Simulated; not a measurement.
# Si2Mo10B4, r2SCAN: a self-consistent calculation at fixed positions

Program: an electronic-structure code (development build), plane waves with its own PAW datasets. The cell is strained, with displaced atoms. It was generated, and needn't be a real material.

## Input

Lengths are in Å, energies in eV and positions fractional. Keys for the starting density, mixing and convergence are left out.

```yaml
crystal:
  lattice:
    - [-0.011122, 6.033703, -0.096516]
    - [5.783243, -0.011122, -0.150631]
    - [3.024242, 3.099829, -5.904333]
  atoms:
    - { symbol: Si, position: [0.249566, 0.243333, 0.502065] }
    - { symbol: Si, position: [0.750714, 0.75511, 0.500781] }
    - { symbol: Mo, position: [0.808896, 0.294613, 0.719164] }
    - { symbol: Mo, position: [0.297123, 0.479852, 0.714442] }
    - { symbol: Mo, position: [0.480048, 0.975298, 0.711755] }
    - { symbol: Mo, position: [0.974318, 0.792067, 0.718799] }
    - { symbol: Mo, position: [0.697169, 0.516446, 0.286945] }
    - { symbol: Mo, position: [0.194031, 0.706241, 0.282497] }
    - { symbol: Mo, position: [0.017416, 0.192902, 0.286202] }
    - { symbol: Mo, position: [0.514495, 0.011676, 0.293527] }
    - { symbol: Mo, position: [0.001831, 0.995386, 0.004008] }
    - { symbol: Mo, position: [0.492039, 0.499256, 0.004068] }
    - { symbol: B, position: [0.875186, 0.366512, 3.5e-05] }
    - { symbol: B, position: [0.373027, 0.126741, 0.002145] }
    - { symbol: B, position: [0.120756, 0.626847, 0.995566] }
    - { symbol: B, position: [0.616809, 0.86946, 0.010027] }
kpoints:
  mp_grid: { grid: [4, 4, 3], shift: [0.5, 0.5, 0.5] }
magnetization:
  spin_polarized: false
scf:
  occupations: { method: fermi_dirac, width: 0.0563 }
  lower_state_search: "off"
hamiltonian:
  pseudopotentials: { kind: paw }
  xc: r2scan
basis:
  ecutwfc: 500
```

## Result

- Free energy: -51585.7462 eV per cell, -3224.1091 eV per atom (its zero depends on the PAW datasets)
- Energy extrapolated to zero smearing: -51585.6979 eV per cell
- Valence electrons: 160
- k-points at the start of the run: 24
- Spin: not polarised

Electrons near each atom are the smooth valence density's integral over a sphere (radii in Å: Si 1.40, Mo 1.40, B 1.15). The spheres may overlap, only waves up to 11 Å⁻¹ are summed, and the values aren't ionic charges.

| Atom | Electrons |
|---|---|
| Si 1 | 4.16 |
| Si 2 | 4.22 |
| Mo 3 | 12.87 |
| Mo 4 | 12.89 |
| Mo 5 | 12.88 |
| Mo 6 | 12.92 |
| Mo 7 | 12.87 |
| Mo 8 | 12.94 |
| Mo 9 | 12.93 |
| Mo 10 | 12.89 |
| Mo 11 | 13.13 |
| Mo 12 | 13.07 |
| B 13 | 3.10 |
| B 14 | 3.09 |
| B 15 | 3.10 |
| B 16 | 3.08 |

Long-wave Fourier components of the smooth valence density, as its integral over the cell times exp(-iG·r), in electrons:

| h k l | d, Å | Re | Im |
|---|---|---|---|
| 0 0 1 | 5.773 | 6.56 | -0.44 |
| 1 0 1 | 5.416 | 0.70 | -0.03 |
| 1 0 0 | 5.278 | 0.96 | -0.77 |
| 0 1 1 | 5.274 | -0.66 | -0.96 |
| 0 1 0 | 5.067 | 0.93 | 1.25 |
| 1 -1 0 | 4.183 | -2.85 | 0.54 |
| 1 1 1 | 4.162 | -2.07 | -1.27 |
| 1 1 2 | 3.473 | 16.0 | 0.90 |
| 1 -1 -1 | 3.410 | 17.4 | 0.75 |
| 1 -1 1 | 3.364 | 14.2 | -1.12 |
| 1 0 2 | 3.292 | -2.26 | -0.50 |
| 1 1 0 | 3.287 | 14.5 | -0.35 |
| 0 1 2 | 3.280 | 0.58 | -0.06 |
| 1 0 -1 | 3.199 | 0.95 | -1.04 |

This state isn't known to be the ground state.
